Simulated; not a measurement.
# SbS4Cu3, r2SCAN +U: a self-consistent calculation at fixed positions

Program: an electronic-structure code (development build), plane waves with its own PAW datasets. The cell is strained, with displaced atoms. It was generated, and needn't be a real material.

## Input

Lengths are in Å, energies in eV and positions fractional. Keys for the starting density, mixing and convergence are left out.

```yaml
crystal:
  lattice:
    - [-0.022752, 5.319449, 0.014935]
    - [5.369923, -0.022752, 0.011551]
    - [2.662035, 2.633414, -5.384082]
  atoms:
    - { symbol: Sb, position: [0.005425, 0.004115, 0.008152] }
    - { symbol: S, position: [0.368024, 0.367237, 0.758454] }
    - { symbol: S, position: [0.634014, 0.151468, 0.238865] }
    - { symbol: S, position: [0.869114, 0.856453, 0.753437] }
    - { symbol: S, position: [0.127536, 0.637209, 0.239789] }
    - { symbol: Cu, position: [0.766507, 0.249274, 0.488677] }
    - { symbol: Cu, position: [0.220108, 0.730353, 0.532059] }
    - { symbol: Cu, position: [0.49928, 0.49379, 0.022131] }
kpoints:
  mp_grid: { grid: [4, 4, 4], shift: [0.5, 0.0, 0.5] }
magnetization:
  spin_polarized: false
scf:
  occupations: { method: fermi_dirac }
  lower_state_search: "off"
hamiltonian:
  pseudopotentials: { kind: paw }
  xc: r2scan
  hubbard:
    projectors: all-electron-ortho-atomic
    sites: [{ species: Cu, l: d, u_eff: 3.16 }]
basis:
  ecutwfc: 500
```

## Result

- Free energy: -30017.0207 eV per cell, -3752.1276 eV per atom (its zero depends on the PAW datasets)
- Energy extrapolated to zero smearing: -30017.0203 eV per cell
- Valence electrons: 96
- k-points at the start of the run: 32
- Spin: not polarised

Electrons near each atom are the smooth valence density's integral over a sphere (radii in Å: Sb 1.40, S 1.32, Cu 1.40). The spheres may overlap, only waves up to 11 Å⁻¹ are summed, and the values aren't ionic charges.

| Atom | Electrons |
|---|---|
| Sb 1 | 13.46 |
| S 2 | 5.54 |
| S 3 | 5.56 |
| S 4 | 5.51 |
| S 5 | 5.58 |
| Cu 6 | 18.69 |
| Cu 7 | 18.73 |
| Cu 8 | 18.90 |

Eigenvalues of the Hubbard occupation matrices (for one spin):

- Cu 6 3d: 0.98 0.98 0.98 0.99 0.99
- Cu 7 3d: 0.97 0.98 0.99 0.99 0.99
- Cu 8 3d: 0.98 0.98 0.98 0.99 0.99

Long-wave Fourier components of the smooth valence density, as the integral over the cell of the density times exp(-iG·r), in electrons:

| h k l | d, Å | Re | Im |
|---|---|---|---|
| 0 0 1 | 5.397 | -3.93 | -0.75 |
| 0 1 0 | 4.816 | -7.82 | -1.15 |
| 0 1 1 | 4.800 | -8.43 | 0.76 |
| 1 0 0 | 4.782 | -0.25 | -0.15 |
| 1 0 1 | 4.761 | -5.49 | 1.13 |
| 1 -1 0 | 3.795 | -5.65 | -0.87 |
| 1 1 1 | 3.763 | -5.83 | -5.23 |
| 1 -1 -1 | 3.106 | 52.8 | -7.93 |
| 1 -1 1 | 3.103 | 52.7 | 5.34 |
| 1 1 0 | 3.097 | 52.8 | 14.1 |
| 1 1 2 | 3.077 | 52.8 | -16.5 |
| 0 1 -1 | 2.995 | 0.06 | -1.76 |
| 1 0 -1 | 2.988 | -14.1 | -2.80 |
| 0 1 2 | 2.983 | 0.95 | 1.82 |

This state isn't known to be the ground state.
